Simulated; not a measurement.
# Rb2MoCl6Na, PBE: a self-consistent calculation at fixed positions

Program: an electronic-structure code (development build), plane waves with its own PAW datasets. The cell is a known structure type with other elements put in, then strained and with its atoms displaced. It was generated, and needn't be a real material.

## Input

Lengths are in Å, energies in eV and positions fractional. Keys for the starting density, mixing and convergence are left out.

```yaml
crystal:
  lattice:
    - [-0.012679, 5.239279, 5.242092]
    - [5.222812, -0.011314, 5.240727]
    - [5.219918, 5.235019, -0.008419]
  atoms:
    - { symbol: Rb, position: [0.782158, 0.734939, 0.747736] }
    - { symbol: Rb, position: [0.218482, 0.244952, 0.240732] }
    - { symbol: Mo, position: [0.460032, 0.516759, 0.538658] }
    - { symbol: Cl, position: [0.309997, 0.733187, 0.714439] }
    - { symbol: Cl, position: [0.734621, 0.241292, 0.754796] }
    - { symbol: Cl, position: [0.705521, 0.296116, 0.249063] }
    - { symbol: Cl, position: [0.202714, 0.747813, 0.253677] }
    - { symbol: Cl, position: [0.73297, 0.763676, 0.244899] }
    - { symbol: Cl, position: [0.309903, 0.253895, 0.733538] }
    - { symbol: Na, position: [0.032666, 0.014361, 0.964505] }
kpoints:
  mp_grid: { grid: [3, 3, 3], shift: [0.5, 0.5, 0.5] }
magnetization:
  spin_polarized: false
scf:
  occupations: { method: fermi_dirac }
  lower_state_search: "off"
hamiltonian:
  pseudopotentials: { kind: paw }
  xc: pbe
basis:
  ecutwfc: 420
```

## Result

- Free energy: -19466.4240 eV per cell, -1946.6424 eV per atom (its zero depends on the PAW datasets)
- Energy extrapolated to zero smearing: -19466.2454 eV per cell
- Valence electrons: 83
- k-points at the start of the run: 14
- Spin: not polarised

Electrons near each atom are the smooth valence density's integral over a sphere (radii in Å: Rb 1.40, Mo 1.40, Cl 1.28, Na 1.40). The spheres may overlap, only waves up to 11 Å⁻¹ are summed, and the values aren't ionic charges.

| Atom | Electrons |
|---|---|
| Rb 1 | 7.43 |
| Rb 2 | 7.43 |
| Mo 3 | 12.74 |
| Cl 4 | 6.46 |
| Cl 5 | 6.21 |
| Cl 6 | 6.20 |
| Cl 7 | 6.20 |
| Cl 8 | 6.19 |
| Cl 9 | 6.36 |
| Na 10 | 8.33 |

Long-wave Fourier components of the smooth valence density, as its integral over the cell times exp(-iG·r), in electrons:

| h k l | d, Å | Re | Im |
|---|---|---|---|
| 1 0 0 | 6.056 | -6.17 | -3.48 |
| 0 1 0 | 6.054 | -5.84 | 0.69 |
| 0 0 1 | 6.050 | -4.86 | 4.10 |
| 1 1 1 | 6.037 | -7.13 | 0.67 |
| 1 1 0 | 5.246 | 16.7 | 1.71 |
| 1 0 1 | 5.243 | 16.9 | -2.13 |
| 0 1 1 | 5.228 | 17.0 | -4.11 |
| 0 1 -1 | 3.711 | 17.0 | -1.86 |
| 1 -1 0 | 3.707 | 17.8 | -0.76 |
| 1 0 -1 | 3.706 | 16.9 | 6.06 |
| 2 1 1 | 3.706 | 17.7 | -1.66 |
| 1 2 1 | 3.699 | 17.3 | 3.37 |
| 1 1 2 | 3.696 | 16.8 | -3.59 |
| 1 -1 1 | 3.164 | -1.27 | -0.86 |

This state isn't known to be the ground state.
